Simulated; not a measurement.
# Fe2Nb2O8, PBE +U: a self-consistent calculation at fixed positions

Program: an electronic-structure code (development build), plane waves with its own PAW datasets. The cell matches entry 2002235 of the Crystallography Open Database, at 1.025 times its volume per atom.

## Input

Lengths are in Å, energies in eV and positions fractional. Keys for the starting density, mixing and convergence are left out.

```yaml
crystal:
  lattice:
    - [5.03263529, 0.0, 0.0]
    - [0.0, 5.65264144, 0.0]
    - [-0.00489956, 0.0, 4.67474556]
  atoms:
    - { symbol: Fe, position: [0.25, 0.6687, 0.5] }
    - { symbol: Fe, position: [0.75, 0.3313, 0.5] }
    - { symbol: Nb, position: [0.25, 0.1824, 0.0] }
    - { symbol: Nb, position: [0.75, 0.8176, 0.0] }
    - { symbol: O, position: [0.919, 0.116, 0.767] }
    - { symbol: O, position: [0.581, 0.116, 0.233] }
    - { symbol: O, position: [0.081, 0.884, 0.233] }
    - { symbol: O, position: [0.419, 0.884, 0.767] }
    - { symbol: O, position: [0.418, 0.384, 0.738] }
    - { symbol: O, position: [0.082, 0.384, 0.262] }
    - { symbol: O, position: [0.582, 0.616, 0.262] }
    - { symbol: O, position: [0.918, 0.616, 0.738] }
kpoints:
  mp_grid: { grid: [4, 3, 4], shift: [0.5, 0.0, 0.0] }
magnetization:
  spin_polarized: true
scf:
  occupations: { method: fermi_dirac }
hamiltonian:
  pseudopotentials: { kind: paw }
  xc: pbe
  hubbard:
    projectors: all-electron-ortho-atomic
    sites: [{ species: Fe, l: d, u: 2.97, j: 0.61 }]
basis:
  ecutwfc: 420
```

## Result

- Free energy: -22607.8299 eV per cell, -1883.9858 eV per atom (its zero depends on the PAW datasets)
- Energy extrapolated to zero smearing: -22607.8298 eV per cell
- Valence electrons: 106
- k-points at the start of the run: 24 (the crystal's symmetry wasn't imposed)
- Spin: collinear
- Total spin moment of the cell: about 0.0 μB

Electrons near each atom are the smooth valence density's integral over a sphere (radii in Å: Fe 1.40, Nb 1.40, O 0.95). The spheres may overlap, only waves up to 11 Å⁻¹ are summed, and the values aren't ionic charges. The spin moments are the program's own, from other spheres that don't overlap.

| Atom | Electrons | Spin moment, μB |
|---|---|---|
| Fe 1 | 15.69 | 3.79 |
| Fe 2 | 15.69 | -3.79 |
| Nb 3 | 11.98 | -0.01 |
| Nb 4 | 11.98 | 0.01 |
| O 5 | 5.74 | -0.11 |
| O 6 | 5.74 | -0.11 |
| O 7 | 5.74 | 0.11 |
| O 8 | 5.74 | 0.11 |
| O 9 | 5.76 | -0.02 |
| O 10 | 5.76 | -0.02 |
| O 11 | 5.76 | 0.02 |
| O 12 | 5.76 | 0.02 |

Long-wave Fourier components of the smooth valence density, as its integral over the cell times exp(-iG·r), in electrons:

| h k l | d, Å | Re | Im |
|---|---|---|---|
| 0 1 0 | 5.653 | -5.21 | 0.00 |
| 0 0 1 | 4.675 | -7.31 | 0.00 |
| 1 1 0 | 3.759 | 6.75 | 0.00 |
| 1 -1 0 | 3.759 | -6.75 | 0.00 |
| 0 1 1 | 3.602 | 20.9 | 0.00 |
| 0 1 -1 | 3.602 | 20.9 | 0.00 |
| 1 1 -1 | 2.930 | -29.8 | 0.00 |
| 1 -1 -1 | 2.930 | 29.8 | 0.00 |
| 1 1 1 | 2.928 | -29.8 | 0.00 |
| 1 -1 1 | 2.928 | 29.8 | 0.00 |
| 0 2 0 | 2.826 | -15.6 | 0.00 |
| 2 0 0 | 2.516 | -14.4 | 0.00 |
| 1 2 0 | 2.464 | -9.72 | 0.00 |
| 1 -2 0 | 2.464 | 9.72 | 0.00 |

This state isn't known to be the ground state.
